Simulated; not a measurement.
# Rh4Sb4, r2SCAN: a self-consistent calculation at fixed positions

Program: an electronic-structure code (development build), plane waves with its own PAW datasets. The cell is strained, with displaced atoms. It was generated, and needn't be a real material.

## Input

Lengths are in Å, energies in eV and positions fractional. Keys for the starting density, mixing and convergence are left out.

```yaml
crystal:
  lattice:
    - [6.387014, -3.7e-05, 7.2e-05]
    - [-3.4e-05, 6.002253, 0.000256]
    - [4.4e-05, 0.000167, 3.908538]
  atoms:
    - { symbol: Rh, position: [0.191912, 0.004548, 0.237773] }
    - { symbol: Rh, position: [0.79403, 0.988954, 0.735168] }
    - { symbol: Rh, position: [0.684944, 0.489007, 0.742108] }
    - { symbol: Rh, position: [0.32899, 0.522511, 0.258476] }
    - { symbol: Sb, position: [0.606996, 0.180219, 0.257893] }
    - { symbol: Sb, position: [0.436946, 0.815129, 0.727417] }
    - { symbol: Sb, position: [0.111202, 0.308933, 0.777058] }
    - { symbol: Sb, position: [0.889705, 0.68819, 0.254441] }
kpoints:
  mp_grid: { grid: [3, 3, 5], shift: [0.0, 0.0, 0.5] }
magnetization:
  spin_polarized: true
scf:
  occupations: { method: fermi_dirac }
hamiltonian:
  pseudopotentials: { kind: paw }
  xc: r2scan
basis:
  ecutwfc: 500
```

## Result

- Free energy: -51660.9941 eV per cell, -6457.6243 eV per atom (its zero depends on the PAW datasets)
- Energy extrapolated to zero smearing: -51660.9397 eV per cell
- Valence electrons: 128
- k-points at the start of the run: 23
- Spin: collinear, with every site's spin moment under 0.01 μB

Electrons near each atom are the smooth valence density's integral over a sphere (radii in Å: Rh 1.40, Sb 1.40). The spheres may overlap, only waves up to 11 Å⁻¹ are summed, and the values aren't ionic charges.

| Atom | Electrons |
|---|---|
| Rh 1 | 16.32 |
| Rh 2 | 16.57 |
| Rh 3 | 16.48 |
| Rh 4 | 16.34 |
| Sb 5 | 13.30 |
| Sb 6 | 13.37 |
| Sb 7 | 13.16 |
| Sb 8 | 13.21 |

Long-wave Fourier components of the smooth valence density, as its integral over the cell times exp(-iG·r), in electrons:

| h k l | d, Å | Re | Im |
|---|---|---|---|
| 1 0 0 | 6.387 | -5.93 | 4.00 |
| 0 1 0 | 6.002 | 1.17 | 1.77 |
| 1 -1 0 | 4.374 | 7.77 | 2.89 |
| 1 1 0 | 4.374 | 4.17 | -1.10 |
| 0 0 1 | 3.909 | -2.08 | -0.23 |
| 1 0 1 | 3.334 | -17.9 | -4.37 |
| 1 0 -1 | 3.334 | 24.3 | -1.40 |
| 0 1 1 | 3.276 | 1.34 | -2.88 |
| 0 1 -1 | 3.275 | -1.75 | -2.48 |
| 2 0 0 | 3.193 | -20.1 | -2.87 |
| 0 2 0 | 3.001 | 17.9 | -1.26 |
| 1 1 1 | 2.915 | 21.0 | -6.42 |
| 1 -1 -1 | 2.914 | 27.1 | -1.85 |
| 1 -1 1 | 2.914 | -24.6 | 0.32 |

This state isn't known to be the ground state.
